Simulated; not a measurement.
# Bi2O4Br2Sr2, r2SCAN: a self-consistent calculation at fixed positions

Program: an electronic-structure code (development build), plane waves with its own PAW datasets. The cell is strained, with displaced atoms. It was generated, and needn't be a real material. It carries a charge of -2 e.

## Input

Lengths are in Å, energies in eV and positions fractional. Keys for the starting density, mixing and convergence are left out.

```yaml
crystal:
  lattice:
    - [5.824579, -0.018576, 0.052376]
    - [2.932941, -6.321224, -0.196063]
    - [-0.051272, -0.195691, -5.743928]
  atoms:
    - { symbol: Bi, position: [0.086299, 0.830201, 0.757115] }
    - { symbol: Bi, position: [0.915691, 0.164748, 0.23341] }
    - { symbol: O, position: [0.244136, 0.007054, 0.993338] }
    - { symbol: O, position: [0.75215, 0.998983, 0.494284] }
    - { symbol: O, position: [0.756002, 0.005447, 0.005407] }
    - { symbol: O, position: [0.246298, 0.989837, 0.500813] }
    - { symbol: Br, position: [0.740966, 0.520043, 0.752057] }
    - { symbol: Br, position: [0.252441, 0.483552, 0.24663] }
    - { symbol: Sr, position: [0.389386, 0.219699, 0.765233] }
    - { symbol: Sr, position: [0.600519, 0.794669, 0.262151] }
kpoints:
  mp_grid: { grid: [4, 3, 3], shift: [0.0, 0.5, 0.0] }
magnetization:
  spin_polarized: false
scf:
  occupations: { method: fermi_dirac }
  lower_state_search: "off"
hamiltonian:
  pseudopotentials: { kind: paw }
  xc: r2scan
total_charge: -2
basis:
  ecutwfc: 500
```

## Result

- Free energy: -39782.1209 eV per cell, -3978.2121 eV per atom (its zero depends on the PAW datasets)
- Energy extrapolated to zero smearing: -39782.0318 eV per cell
- Valence electrons: 90
- k-points at the start of the run: 19
- Spin: not polarised

Electrons near each atom are the smooth valence density's integral over a sphere (radii in Å: Bi 1.40, O 0.95, Br 1.40, Sr 1.40). The spheres may overlap, only waves up to 11 Å⁻¹ are summed, and the values aren't ionic charges.

| Atom | Electrons |
|---|---|
| Bi 1 | 12.87 |
| Bi 2 | 12.88 |
| O 3 | 5.72 |
| O 4 | 5.69 |
| O 5 | 5.73 |
| O 6 | 5.70 |
| Br 7 | 6.20 |
| Br 8 | 6.20 |
| Sr 9 | 8.17 |
| Sr 10 | 8.19 |

Long-wave Fourier components of the smooth valence density, as the integral over the cell of the density times exp(-iG·r), in electrons:

| h k l | d, Å | Re | Im |
|---|---|---|---|
| 0 1 0 | 6.301 | 27.7 | 0.13 |
| 0 0 1 | 5.733 | 2.13 | -0.06 |
| 1 1 0 | 5.301 | 8.91 | 0.38 |
| 1 0 0 | 5.272 | 8.74 | -0.52 |
| 0 1 1 | 4.394 | -6.23 | -3.42 |
| 0 1 -1 | 4.101 | 7.29 | -1.43 |
| 1 0 -1 | 3.971 | -8.44 | -0.47 |
| 1 1 1 | 3.917 | -7.28 | 0.52 |
| 1 1 -1 | 3.868 | 9.33 | 0.22 |
| 1 0 1 | 3.795 | 11.0 | -0.31 |
| 1 2 0 | 3.419 | 6.70 | -0.26 |
| 1 -1 0 | 3.395 | 5.23 | 0.41 |
| 0 2 0 | 3.150 | 7.92 | 0.30 |
| 1 -1 -1 | 3.010 | -29.8 | -0.75 |

This state isn't known to be the ground state.
